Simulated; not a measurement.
# O6CoReSr2, PBE: a self-consistent calculation at fixed positions

Program: an electronic-structure code (development build), plane waves with its own PAW datasets. The cell is a slab in vacuum. It was generated, and needn't be a real material.

## Input

Lengths are in Å, energies in eV and positions fractional. Keys for the starting density, mixing and convergence are left out.

```yaml
crystal:
  lattice:
    - [5.631427, 0.0, 0.0]
    - [2.765329, 4.6739, 0.0]
    - [0.0, 0.0, 20.88683499]
  atoms:
    - { symbol: O, position: [0.129688, 0.109717, 0.47341738] }
    - { symbol: O, position: [0.435573, 0.035186, 0.59304509] }
    - { symbol: O, position: [0.42038, 0.478852, 0.57126554] }
    - { symbol: O, position: [0.147998, 0.616556, 0.46314251] }
    - { symbol: Co, position: [0.008994, 0.938808, 0.40695491] }
    - { symbol: Re, position: [0.295196, 0.335375, 0.52173266] }
    - { symbol: Sr, position: [0.685468, 0.599355, 0.46870851] }
    - { symbol: Sr, position: [0.866886, 0.080118, 0.57476742] }
    - { symbol: O, position: [0.605505, 0.126508, 0.46834478] }
    - { symbol: O, position: [0.928569, 0.511827, 0.5726764] }
kpoints:
  mp_grid: { grid: [4, 4, 1], shift: [0.5, 0.5, 0.0] }
magnetization:
  spin_polarized: false
scf:
  occupations: { method: cold, width: 0.0474 }
  lower_state_search: "off"
hamiltonian:
  pseudopotentials: { kind: paw }
  xc: pbe
efield:
  axis: 3
  dipole_correction: true
basis:
  ecutwfc: 420
```

## Result

- Free energy: -26485.6446 eV per cell, -2648.5645 eV per atom (its zero depends on the PAW datasets)
- Energy extrapolated to zero smearing: -26485.6455 eV per cell
- Valence electrons: 88
- k-points at the start of the run: 8
- Spin: not polarised

Electrons near each atom are the smooth valence density's integral over a sphere (radii in Å: O 0.95, Co 1.39, Re 1.40, Sr 1.40). The spheres may overlap, only waves up to 11 Å⁻¹ are summed, and the values aren't ionic charges.

| Atom | Electrons |
|---|---|
| O 1 | 5.64 |
| O 2 | 5.52 |
| O 3 | 5.91 |
| O 4 | 5.79 |
| Co 5 | 16.44 |
| Re 6 | 15.18 |
| Sr 7 | 8.06 |
| Sr 8 | 8.09 |
| O 9 | 5.69 |
| O 10 | 5.59 |

Long-wave Fourier components of the smooth valence density, as its integral over the cell times exp(-iG·r), in electrons:

| h k l | d, Å | Re | Im |
|---|---|---|---|
| 0 0 1 | 20.887 | -80.3 | 0.26 |
| 0 0 2 | 10.443 | 59.8 | -0.47 |
| 0 0 3 | 6.962 | -32.9 | 0.45 |
| 0 0 4 | 5.222 | 7.59 | 0.06 |
| 1 0 0 | 4.847 | 11.3 | -7.60 |
| 1 1 0 | 4.801 | 5.30 | 13.9 |
| 1 0 1 | 4.721 | -9.06 | -1.69 |
| 1 0 -1 | 4.721 | -9.27 | 16.6 |
| 1 1 1 | 4.679 | -2.69 | -21.8 |
| 1 1 -1 | 4.679 | -4.15 | -3.71 |
| 0 1 0 | 4.674 | 6.96 | -8.57 |
| 0 1 1 | 4.561 | 2.33 | 1.89 |
| 0 1 -1 | 4.561 | -11.2 | 15.6 |
| 1 0 2 | 4.396 | 3.19 | 7.82 |

This state isn't known to be the ground state.
